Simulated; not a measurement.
# In4Ca2Au2, a composed functional: a self-consistent calculation at fixed positions

Program: an electronic-structure code (development build), plane waves with its own PAW datasets. The cell is a crystal's, with a point defect. It was generated, and needn't be a real material.

## Input

Lengths are in Å, energies in eV and positions fractional. Keys for the starting density, mixing and convergence are left out.

```yaml
crystal:
  lattice:
    - [4.662866, -0.118934, -0.021534]
    - [2.47149, -5.538428, 0.039151]
    - [0.035847, 0.070566, -7.962506]
  atoms:
    - { symbol: In, position: [0.379142, 0.281616, 0.969674] }
    - { symbol: Ca, position: [0.635368, 0.727121, 0.436179] }
    - { symbol: In, position: [0.609858, 0.759413, 0.042268] }
    - { symbol: In, position: [0.377601, 0.265223, 0.559384] }
    - { symbol: Au, position: [0.776809, 0.435218, 0.745862] }
    - { symbol: Au, position: [0.223421, 0.534878, 0.236771] }
    - { symbol: Ca, position: [0.110144, 0.840781, 0.750029] }
    - { symbol: In, position: [0.954513, 0.165883, 0.2415] }
kpoints:
  mp_grid: { grid: [3, 2, 1], shift: [0, 0, 0] }
magnetization:
  spin_polarized: false
scf:
  occupations: { method: fermi_dirac }
hamiltonian:
  pseudopotentials: { kind: paw }
  xc: { preset: r2scan0, exx: 0.05 }
basis:
  ecutwfc: 500
```

## Result

The hybrid ran on the mesh above. Its free energy and density were then corrected to a 4×4×3 mesh, by adding the change that an r2SCAN run showed between the two meshes.

- Free energy: -52419.2948 eV per cell, -6552.4118 eV per atom (its zero depends on the PAW datasets)
- Valence electrons: 110
- k-points at the start of the run: 4
- Spin: not polarised

Electrons near each atom are the smooth valence density's integral over a sphere (radii in Å: In 1.40, Ca 1.40, Au 1.40). The spheres may overlap, only waves up to 11 Å⁻¹ are summed, and the values aren't ionic charges.

| Atom | Electrons |
|---|---|
| In 1 | 11.52 |
| Ca 2 | 8.48 |
| In 3 | 11.45 |
| In 4 | 11.45 |
| Au 5 | 17.90 |
| Au 6 | 17.94 |
| Ca 7 | 8.37 |
| In 8 | 11.33 |

Long-wave Fourier components of the smooth valence density, as the integral over the cell of the density times exp(-iG·r), in electrons:

| h k l | d, Å | Re | Im |
|---|---|---|---|
| 0 0 1 | 7.961 | 5.42 | -2.89 |
| 0 1 0 | 5.473 | -24.9 | -8.15 |
| 0 1 -1 | 4.549 | -5.65 | 3.34 |
| 0 1 1 | 4.472 | 5.45 | 1.88 |
| 1 1 0 | 4.367 | -4.45 | -0.84 |
| 1 0 0 | 4.209 | -6.47 | -3.62 |
| 0 0 2 | 3.981 | -16.3 | -6.77 |
| 1 1 1 | 3.832 | 10.5 | 2.94 |
| 1 1 -1 | 3.826 | -12.7 | -2.24 |
| 1 0 1 | 3.746 | -16.2 | -4.33 |
| 1 0 -1 | 3.697 | 11.2 | 3.01 |
| 0 1 -2 | 3.248 | 17.4 | 0.61 |
| 0 1 2 | 3.192 | 10.7 | 3.10 |
| 1 2 0 | 2.946 | 12.6 | -5.53 |

This state isn't known to be the ground state.
